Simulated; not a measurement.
# Tl4Hf2S6, a composed functional: a self-consistent calculation at fixed positions

Program: an electronic-structure code (development build), plane waves with its own PAW datasets. The cell is a known structure type with other elements put in, at an estimated volume. It was generated, and needn't be a real material.

## Input

Lengths are in Å, energies in eV and positions fractional. Keys for the starting density, mixing and convergence are left out.

```yaml
crystal:
  lattice:
    - [7.909371, 0.0, 0.0]
    - [0.0, 3.764575, 0.0]
    - [-1.333247, 0.0, 10.216584]
  atoms:
    - { symbol: Tl, position: [0.06445, 0.25, 0.65805] }
    - { symbol: Tl, position: [0.93555, 0.75, 0.34195] }
    - { symbol: Tl, position: [0.74973, 0.25, 0.00293] }
    - { symbol: Tl, position: [0.25027, 0.75, 0.99707] }
    - { symbol: Hf, position: [0.4096, 0.25, 0.33423] }
    - { symbol: Hf, position: [0.5904, 0.75, 0.66577] }
    - { symbol: S, position: [0.13036, 0.25, 0.19044] }
    - { symbol: S, position: [0.86964, 0.75, 0.80956] }
    - { symbol: S, position: [0.45271, 0.25, 0.78917] }
    - { symbol: S, position: [0.54729, 0.75, 0.21083] }
    - { symbol: S, position: [0.69076, 0.25, 0.51355] }
    - { symbol: S, position: [0.30924, 0.75, 0.48645] }
kpoints:
  mp_grid: { grid: [3, 5, 2], shift: [0.0, 0.0, 0.5] }
magnetization:
  spin_polarized: false
scf:
  occupations: { method: fermi_dirac }
  lower_state_search: "off"
hamiltonian:
  pseudopotentials: { kind: paw }
  xc: { exchange: r2scan, correlation: pbe }
basis:
  ecutwfc: 500
```

## Result

- Free energy: -82738.5562 eV per cell, -6894.8797 eV per atom (its zero depends on the PAW datasets)
- Energy extrapolated to zero smearing: -82738.5560 eV per cell
- Valence electrons: 140
- k-points at the start of the run: 9
- Spin: not polarised

Electrons near each atom are the smooth valence density's integral over a sphere (radii in Å: Tl 1.40, Hf 1.40, S 1.32). The spheres may overlap, only waves up to 11 Å⁻¹ are summed, and the values aren't ionic charges.

| Atom | Electrons |
|---|---|
| Tl 1 | 11.17 |
| Tl 2 | 11.17 |
| Tl 3 | 11.17 |
| Tl 4 | 11.17 |
| Hf 5 | 23.76 |
| Hf 6 | 23.76 |
| S 7 | 5.37 |
| S 8 | 5.37 |
| S 9 | 5.39 |
| S 10 | 5.39 |
| S 11 | 5.45 |
| S 12 | 5.45 |

Long-wave Fourier components of the smooth valence density, as its integral over the cell times exp(-iG·r), in electrons:

| h k l | d, Å | Re | Im |
|---|---|---|---|
| 0 0 1 | 10.217 | -18.4 | 0.00 |
| 1 0 0 | 7.843 | -26.1 | 0.00 |
| 1 0 -1 | 6.651 | 31.5 | 0.00 |
| 1 0 1 | 5.865 | -6.08 | 0.00 |
| 0 0 2 | 5.108 | -15.3 | 0.00 |
| 1 0 -2 | 4.559 | -1.67 | 0.00 |
| 1 0 2 | 4.048 | 21.6 | 0.00 |
| 2 0 0 | 3.921 | 11.5 | 0.00 |
| 2 0 -1 | 3.831 | -56.0 | 0.00 |
| 0 1 1 | 3.532 | -18.7 | 0.00 |
| 0 1 -1 | 3.532 | 18.7 | 0.00 |
| 2 0 1 | 3.512 | 5.70 | 0.00 |
| 0 0 3 | 3.405 | 51.8 | 0.00 |
| 1 1 0 | 3.394 | -11.1 | 0.00 |

This state isn't known to be the ground state.
